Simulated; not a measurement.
# In4As4Ca2, r2SCANh: a self-consistent calculation at fixed positions

Program: an electronic-structure code (development build), plane waves with its own PAW datasets. The cell is strained, with displaced atoms. It was generated, and needn't be a real material.

## Input

Lengths are in Å, energies in eV and positions fractional. Keys for the starting density, mixing and convergence are left out.

```yaml
crystal:
  lattice:
    - [4.129221, -0.000643, 0.012677]
    - [-2.065167, 3.66642, -0.049089]
    - [0.05417, -0.210943, 18.324898]
  atoms:
    - { symbol: In, position: [0.36733, 0.644271, 0.174993] }
    - { symbol: In, position: [0.546492, 0.246918, 0.692709] }
    - { symbol: In, position: [0.411069, 0.715714, 0.339845] }
    - { symbol: In, position: [0.621941, 0.270069, 0.825229] }
    - { symbol: As, position: [0.231553, 0.716652, 0.610068] }
    - { symbol: As, position: [0.693956, 0.449562, 0.106111] }
    - { symbol: As, position: [0.219829, 0.637315, 0.863748] }
    - { symbol: As, position: [0.597362, 0.425782, 0.409477] }
    - { symbol: Ca, position: [0.86273, 0.932543, 0.990808] }
    - { symbol: Ca, position: [0.019508, 0.027014, 0.505766] }
kpoints:
  mp_grid: { grid: [3, 3, 1], shift: [0, 0, 0] }
magnetization:
  spin_polarized: false
scf:
  occupations: { method: fermi_dirac }
hamiltonian:
  pseudopotentials: { kind: paw }
  xc: r2scanh
basis:
  ecutwfc: 500
```

## Result

The hybrid ran on the mesh above. Its free energy and density were then corrected to a 5×5×1 mesh, by adding the change that an r2SCAN run showed between the two meshes.

- Free energy: -45549.1565 eV per cell, -4554.9157 eV per atom (its zero depends on the PAW datasets)
- Valence electrons: 132
- k-points at the start of the run: 5
- Spin: not polarised

Electrons near each atom are the smooth valence density's integral over a sphere (radii in Å: In 1.40, As 1.40, Ca 1.40). The spheres may overlap, only waves up to 11 Å⁻¹ are summed, and the values aren't ionic charges.

| Atom | Electrons |
|---|---|
| In 1 | 11.54 |
| In 2 | 11.57 |
| In 3 | 11.60 |
| In 4 | 11.86 |
| As 5 | 14.19 |
| As 6 | 14.33 |
| As 7 | 14.40 |
| As 8 | 14.46 |
| Ca 9 | 8.32 |
| Ca 10 | 8.46 |

Long-wave Fourier components of the smooth valence density, as its integral over the cell times exp(-iG·r), in electrons:

| h k l | d, Å | Re | Im |
|---|---|---|---|
| 0 0 1 | 18.321 | -2.32 | 5.57 |
| 0 0 2 | 9.161 | -0.24 | 2.42 |
| 0 0 3 | 6.107 | -9.79 | -10.7 |
| 0 0 4 | 4.580 | -39.7 | -1.50 |
| 0 1 0 | 3.665 | -27.0 | 10.8 |
| 0 0 5 | 3.664 | 6.62 | -5.79 |
| 0 1 -1 | 3.610 | -16.0 | -11.0 |
| 1 -1 0 | 3.598 | -15.4 | -10.4 |
| 1 0 0 | 3.597 | -27.1 | -3.74 |
| 0 1 1 | 3.578 | 4.99 | 11.1 |
| 1 -1 1 | 3.542 | 7.69 | -16.3 |
| 1 0 -1 | 3.534 | -3.80 | 2.88 |
| 1 0 1 | 3.526 | 12.2 | 19.4 |
| 1 -1 -1 | 3.519 | -14.0 | 24.2 |

This state isn't known to be the ground state.
